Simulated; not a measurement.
# YRu2Ge2, PBE: a self-consistent calculation at fixed positions

Program: an electronic-structure code (development build), plane waves with its own PAW datasets. The cell is disordered. It was generated, and needn't be a real material.

## Input

Lengths are in Å, energies in eV and positions fractional. Keys for the starting density, mixing and convergence are left out.

```yaml
crystal:
  lattice:
    - [5.067776, 0.215988, -0.194905]
    - [-0.057186, 4.390276, -0.54296]
    - [-0.289284, 0.308108, 4.413818]
  atoms:
    - { symbol: "Y", position: [0.509111, 0.925815, 0.93099] }
    - { symbol: Ru, position: [0.364763, 0.45776, 0.335409] }
    - { symbol: Ru, position: [0.065448, 0.981644, 0.425912] }
    - { symbol: Ge, position: [0.865432, 0.489783, 0.2052] }
    - { symbol: Ge, position: [0.782386, 0.382296, 0.6912] }
kpoints:
  mp_grid: { grid: [4, 4, 4], shift: [0.0, 0.0, 0.5] }
magnetization:
  spin_polarized: false
scf:
  occupations: { method: fermi_dirac }
  lower_state_search: "off"
hamiltonian:
  pseudopotentials: { kind: paw }
  xc: pbe
basis:
  ecutwfc: 420
```

## Result

- Free energy: -24194.9919 eV per cell, -4838.9984 eV per atom (its zero depends on the PAW datasets)
- Energy extrapolated to zero smearing: -24194.9225 eV per cell
- Valence electrons: 71
- k-points at the start of the run: 32
- Spin: not polarised

Electrons near each atom are the smooth valence density's integral over a sphere (radii in Å: Y 1.40, Ru 1.40, Ge 1.40). The spheres may overlap, only waves up to 11 Å⁻¹ are summed, and the values aren't ionic charges.

| Atom | Electrons |
|---|---|
| Y 1 | 8.91 |
| Ru 2 | 15.14 |
| Ru 3 | 15.09 |
| Ge 4 | 13.46 |
| Ge 5 | 13.33 |

Long-wave Fourier components of the smooth valence density, as its integral over the cell times exp(-iG·r), in electrons:

| h k l | d, Å | Re | Im |
|---|---|---|---|
| 1 0 0 | 5.048 | 5.72 | 5.93 |
| 0 1 0 | 4.416 | -13.0 | -7.01 |
| 0 0 1 | 4.406 | -11.8 | -13.6 |
| 1 0 -1 | 3.495 | 1.60 | 12.4 |
| 1 1 0 | 3.373 | 8.45 | -12.9 |
| 1 -1 0 | 3.277 | -2.57 | -9.70 |
| 0 1 -1 | 3.199 | -2.53 | -3.80 |
| 1 0 1 | 3.168 | -19.1 | 1.14 |
| 0 1 1 | 3.045 | 3.17 | 13.0 |
| 1 1 -1 | 2.823 | -24.2 | -3.42 |
| 1 -1 -1 | 2.665 | -12.9 | 15.3 |
| 1 -1 1 | 2.595 | -12.5 | -7.94 |
| 1 1 1 | 2.554 | -9.15 | -1.25 |
| 2 0 0 | 2.524 | -0.33 | 13.7 |

This state isn't known to be the ground state.
